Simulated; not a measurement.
# Tb2Ge2, PBE +U: a self-consistent calculation at fixed positions

Program: an electronic-structure code (development build), plane waves with its own PAW datasets. The cell matches entry 1539236 of the Crystallography Open Database, at 0.961 times its volume per atom.

## Input

Lengths are in Å, energies in eV and positions fractional. Keys for the starting density, mixing and convergence are left out.

```yaml
crystal:
  lattice:
    - [2.11173997, 5.26514009, 0.0]
    - [2.11173997, -5.26514009, 0.0]
    - [0.0, 0.0, -7.73498774]
  atoms:
    - { symbol: Tb, position: [0.1413, 0.8587, 0.75] }
    - { symbol: Tb, position: [0.8587, 0.1413, 0.25] }
    - { symbol: Ge, position: [0.422, 0.578, 0.75] }
    - { symbol: Ge, position: [0.578, 0.422, 0.25] }
  symmetry: { detect: false, time_reversal: true }
kpoints:
  mp_grid: { grid: [5, 5, 3], shift: [0.5, 0.5, 0.0] }
magnetization:
  spin_polarized: true
scf:
  occupations: { method: methfessel_paxton, width: 0.0184 }
  lower_state_search: "off"
hamiltonian:
  pseudopotentials: { kind: paw }
  xc: pbe
  hubbard:
    projectors: all-electron-ortho-atomic
    sites: [{ species: Tb, l: f, u_eff: 4.74 }]
basis:
  ecutwfc: 420
```

## Result

- Free energy: -28475.1515 eV per cell, -7118.7879 eV per atom (its zero depends on the PAW datasets)
- Energy extrapolated to zero smearing: -28475.1513 eV per cell
- Valence electrons: 66
- k-points at the start of the run: 38
- Spin: collinear
- Total spin moment of the cell: about 0.0 μB

Electrons near each atom are the smooth valence density's integral over a sphere (radii in Å: Tb 1.40, Ge 1.40). The spheres may overlap, only waves up to 11 Å⁻¹ are summed, and the values aren't ionic charges. The spin moments are the program's own, from other spheres that don't overlap.

| Atom | Electrons | Spin moment, μB |
|---|---|---|
| Tb 1 | 16.49 | 6.04 |
| Tb 2 | 16.49 | -6.04 |
| Ge 3 | 12.64 | -0.01 |
| Ge 4 | 12.64 | 0.01 |

Long-wave Fourier components of the smooth valence density, as its integral over the cell times exp(-iG·r), in electrons:

| h k l | d, Å | Re | Im |
|---|---|---|---|
| 1 -1 0 | 5.265 | 7.39 | 0.00 |
| 1 -1 1 | 4.353 | 8.69 | 0.00 |
| 1 -1 -1 | 4.353 | -8.69 | 0.00 |
| 0 1 0 | 3.920 | -2.48 | 0.00 |
| 1 0 0 | 3.920 | -2.48 | 0.00 |
| 0 0 2 | 3.868 | -49.1 | 0.00 |
| 0 1 1 | 3.497 | -29.5 | 0.00 |
| 0 1 -1 | 3.497 | 29.5 | 0.00 |
| 1 0 1 | 3.497 | 29.5 | 0.00 |
| 1 0 -1 | 3.497 | -29.5 | 0.00 |
| 1 -1 2 | 3.117 | -6.19 | 0.00 |
| 1 -1 -2 | 3.117 | -6.19 | 0.00 |
| 0 1 2 | 2.753 | 2.58 | 0.00 |
| 0 1 -2 | 2.753 | 2.58 | 0.00 |

This state isn't known to be the ground state. An open f shell has many self-consistent states, and a run often ends in a higher one.
